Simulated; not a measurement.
# I2Rb2O2, BLYP: a self-consistent calculation at fixed positions

Program: an electronic-structure code (development build), plane waves with its own PAW datasets. The cell is a known structure type with other elements put in, at an estimated volume. It was generated, and needn't be a real material.

## Input

Lengths are in Å, energies in eV and positions fractional. Keys for the starting density, mixing and convergence are left out.

```yaml
crystal:
  lattice:
    - [4.304099, 0.0, 0.0]
    - [0.0, 4.304099, 0.0]
    - [0.0, 0.0, 9.876571]
  atoms:
    - { symbol: I, position: [0.25, 0.25, 0.649] }
    - { symbol: I, position: [0.75, 0.75, 0.351] }
    - { symbol: Rb, position: [0.25, 0.25, 0.206] }
    - { symbol: Rb, position: [0.75, 0.75, 0.794] }
    - { symbol: O, position: [0.75, 0.25, 0.0] }
    - { symbol: O, position: [0.25, 0.75, 0.0] }
kpoints:
  mp_grid: { grid: [4, 4, 2], shift: [0.0, 0.0, 0.5] }
magnetization:
  spin_polarized: false
scf:
  occupations: { method: gaussian, width: 0.0284 }
  lower_state_search: "off"
hamiltonian:
  pseudopotentials: { kind: paw }
  xc: blyp
basis:
  ecutwfc: 420
```

## Result

- Free energy: -22754.2711 eV per cell, -3792.3785 eV per atom (its zero depends on the PAW datasets)
- Energy extrapolated to zero smearing: -22754.2667 eV per cell
- Valence electrons: 64
- k-points at the start of the run: 6
- Spin: not polarised

Electrons near each atom are the smooth valence density's integral over a sphere (radii in Å: I 1.40, Rb 1.40, O 0.95). The spheres may overlap, only waves up to 11 Å⁻¹ are summed, and the values aren't ionic charges.

| Atom | Electrons |
|---|---|
| I 1 | 15.05 |
| I 2 | 15.05 |
| Rb 3 | 7.50 |
| Rb 4 | 7.50 |
| O 5 | 5.19 |
| O 6 | 5.19 |

Long-wave Fourier components of the smooth valence density, as its integral over the cell times exp(-iG·r), in electrons:

| h k l | d, Å | Re | Im |
|---|---|---|---|
| 0 0 1 | 9.877 | -2.77 | 0.00 |
| 0 0 2 | 4.938 | -8.28 | 0.00 |
| 0 1 1 | 3.946 | 9.16 | 0.00 |
| 0 1 -1 | 3.946 | -9.16 | 0.00 |
| 1 0 1 | 3.946 | 9.16 | 0.00 |
| 1 0 -1 | 3.946 | -9.16 | 0.00 |
| 0 0 3 | 3.292 | 22.9 | 0.00 |
| 0 1 2 | 3.245 | -25.4 | 0.00 |
| 0 1 -2 | 3.245 | 25.4 | 0.00 |
| 1 0 2 | 3.245 | -25.4 | 0.00 |
| 1 0 -2 | 3.245 | 25.4 | 0.00 |
| 1 1 0 | 3.043 | -20.1 | 0.00 |
| 1 -1 0 | 3.043 | 20.1 | 0.00 |
| 1 1 1 | 2.909 | 18.0 | 0.00 |

This state isn't known to be the ground state.
